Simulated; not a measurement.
# C6N2Br2, PBE: a self-consistent calculation at fixed positions

Program: an electronic-structure code (development build), plane waves with its own PAW datasets. The cell matches entry 7155755 of the Crystallography Open Database, at 1.021 times its volume per atom.

## Input

Lengths are in Å, energies in eV and positions fractional. Keys for the starting density, mixing and convergence are left out.

```yaml
crystal:
  lattice:
    - [5.130195, 0.0, 0.0]
    - [0.0, 6.216044, 0.0]
    - [-0.624182, 0.0, 6.215087]
  atoms:
    - { symbol: C, position: [0.0347, 0.25, 0.7405] }
    - { symbol: C, position: [0.9653, 0.75, 0.2595] }
    - { symbol: C, position: [0.8902, 0.25, 0.8805] }
    - { symbol: C, position: [0.1098, 0.75, 0.1195] }
    - { symbol: C, position: [0.7189, 0.25, 0.039] }
    - { symbol: C, position: [0.2811, 0.75, 0.961] }
    - { symbol: "N", position: [0.5766, 0.25, 0.1721] }
    - { symbol: "N", position: [0.4234, 0.75, 0.8279] }
    - { symbol: Br, position: [0.24708, 0.25, 0.52785] }
    - { symbol: Br, position: [0.75292, 0.75, 0.47215] }
kpoints:
  mp_grid: { grid: [4, 3, 3], shift: [0.5, 0.5, 0.0] }
magnetization:
  spin_polarized: false
scf:
  occupations: { method: fermi_dirac }
  lower_state_search: "off"
hamiltonian:
  pseudopotentials: { kind: paw }
  xc: pbe
basis:
  ecutwfc: 420
```

## Result

- Free energy: -7832.2372 eV per cell, -783.2237 eV per atom (its zero depends on the PAW datasets)
- Energy extrapolated to zero smearing: -7832.2372 eV per cell
- Valence electrons: 48
- k-points at the start of the run: 12
- Spin: not polarised

Electrons near each atom are the smooth valence density's integral over a sphere (radii in Å: C 1.06, N 1.02, Br 1.40). The spheres may overlap, only waves up to 11 Å⁻¹ are summed, and the values aren't ionic charges.

| Atom | Electrons |
|---|---|
| C 1 | 4.44 |
| C 2 | 4.44 |
| C 3 | 4.72 |
| C 4 | 4.72 |
| C 5 | 4.97 |
| C 6 | 4.97 |
| N 7 | 5.25 |
| N 8 | 5.25 |
| Br 9 | 6.22 |
| Br 10 | 6.22 |

Long-wave Fourier components of the smooth valence density, as the integral over the cell of the density times exp(-iG·r), in electrons:

| h k l | d, Å | Re | Im |
|---|---|---|---|
| 0 0 1 | 6.215 | 4.61 | 0.00 |
| 1 0 0 | 5.104 | 2.57 | 0.00 |
| 0 1 1 | 4.395 | 3.00 | 0.00 |
| 0 1 -1 | 4.395 | -3.00 | 0.00 |
| 1 0 -1 | 4.153 | -6.43 | 0.00 |
| 1 1 0 | 3.945 | 3.48 | 0.00 |
| 1 -1 0 | 3.945 | -3.48 | 0.00 |
| 1 0 1 | 3.764 | 2.97 | 0.00 |
| 1 1 -1 | 3.454 | 1.69 | 0.00 |
| 1 -1 -1 | 3.454 | -1.69 | 0.00 |
| 1 1 1 | 3.220 | 27.6 | 0.00 |
| 1 -1 1 | 3.220 | -27.6 | 0.00 |
| 0 2 0 | 3.108 | -26.7 | 0.00 |
| 0 0 2 | 3.107 | 1.24 | 0.00 |

This state isn't known to be the ground state.
